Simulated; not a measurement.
# O2N4H8C2, r2SCAN: a self-consistent calculation at fixed positions

Program: an electronic-structure code (development build), plane waves with its own PAW datasets. The cell matches entry 1566511 of the Crystallography Open Database, at 1.017 times its volume per atom.

## Input

Lengths are in Å, energies in eV and positions fractional. Keys for the starting density, mixing and convergence are left out.

```yaml
crystal:
  lattice:
    - [5.60896264, 0.0, 0.0]
    - [0.0, 5.60896264, 0.0]
    - [0.0, 0.0, 4.71201128]
  atoms:
    - { symbol: O, position: [0.0, 0.5, 0.59623] }
    - { symbol: O, position: [0.5, 0.0, 0.40377] }
    - { symbol: "N", position: [0.14476, 0.64476, 0.17853] }
    - { symbol: "N", position: [0.64476, 0.85524, 0.82147] }
    - { symbol: "N", position: [0.85524, 0.35524, 0.17853] }
    - { symbol: "N", position: [0.35524, 0.14476, 0.82147] }
    - { symbol: H, position: [0.2542, 0.7542, 0.2853] }
    - { symbol: H, position: [0.7542, 0.7458, 0.7147] }
    - { symbol: H, position: [0.7458, 0.2458, 0.2853] }
    - { symbol: H, position: [0.2458, 0.2542, 0.7147] }
    - { symbol: H, position: [0.1429, 0.6429, 0.9658] }
    - { symbol: H, position: [0.6429, 0.8571, 0.0342] }
    - { symbol: H, position: [0.8571, 0.3571, 0.9658] }
    - { symbol: H, position: [0.3571, 0.1429, 0.0342] }
    - { symbol: C, position: [0.0, 0.5, 0.32827] }
    - { symbol: C, position: [0.5, 0.0, 0.67173] }
kpoints:
  mp_grid: { grid: [3, 3, 4], shift: [0.0, 0.0, 0.0] }
magnetization:
  spin_polarized: false
scf:
  occupations: { method: gaussian, width: 0.0158 }
  lower_state_search: "off"
hamiltonian:
  pseudopotentials: { kind: paw }
  xc: r2scan
basis:
  ecutwfc: 500
```

## Result

- Free energy: -3310.8402 eV per cell, -206.9275 eV per atom (its zero depends on the PAW datasets)
- Energy extrapolated to zero smearing: -3310.8402 eV per cell
- Valence electrons: 48
- k-points at the start of the run: 9
- Spin: not polarised

Electrons near each atom are the smooth valence density's integral over a sphere (radii in Å: O 0.95, N 1.02, H 0.66, C 1.06). The spheres may overlap, only waves up to 11 Å⁻¹ are summed, and the values aren't ionic charges.

| Atom | Electrons |
|---|---|
| O 1 | 5.99 |
| O 2 | 5.99 |
| N 3 | 5.67 |
| N 4 | 5.67 |
| N 5 | 5.67 |
| N 6 | 5.67 |
| H 7 | 0.97 |
| H 8 | 0.97 |
| H 9 | 0.97 |
| H 10 | 0.97 |
| H 11 | 0.97 |
| H 12 | 0.97 |
| H 13 | 0.97 |
| H 14 | 0.97 |
| C 15 | 5.57 |
| C 16 | 5.57 |

Long-wave Fourier components of the smooth valence density, as its integral over the cell times exp(-iG·r), in electrons:

| h k l | d, Å | Re | Im |
|---|---|---|---|
| 0 0 1 | 4.712 | -1.85 | 0.00 |
| 1 1 0 | 3.966 | -22.6 | 0.00 |
| 1 -1 0 | 3.966 | -22.6 | 0.00 |
| 0 1 1 | 3.608 | 0.00 | 6.94 |
| 0 1 -1 | 3.608 | 0.00 | -6.94 |
| 1 0 1 | 3.608 | 0.00 | -6.94 |
| 1 0 -1 | 3.608 | 0.00 | 6.94 |
| 1 1 1 | 3.034 | 6.37 | -9.76 |
| 1 1 -1 | 3.034 | 6.37 | 9.76 |
| 1 -1 1 | 3.034 | 6.37 | 9.76 |
| 1 -1 -1 | 3.034 | 6.37 | -9.76 |
| 0 2 0 | 2.804 | 6.72 | 0.00 |
| 2 0 0 | 2.804 | 6.72 | 0.00 |
| 1 2 0 | 2.508 | -10.5 | 0.00 |

This state isn't known to be the ground state.
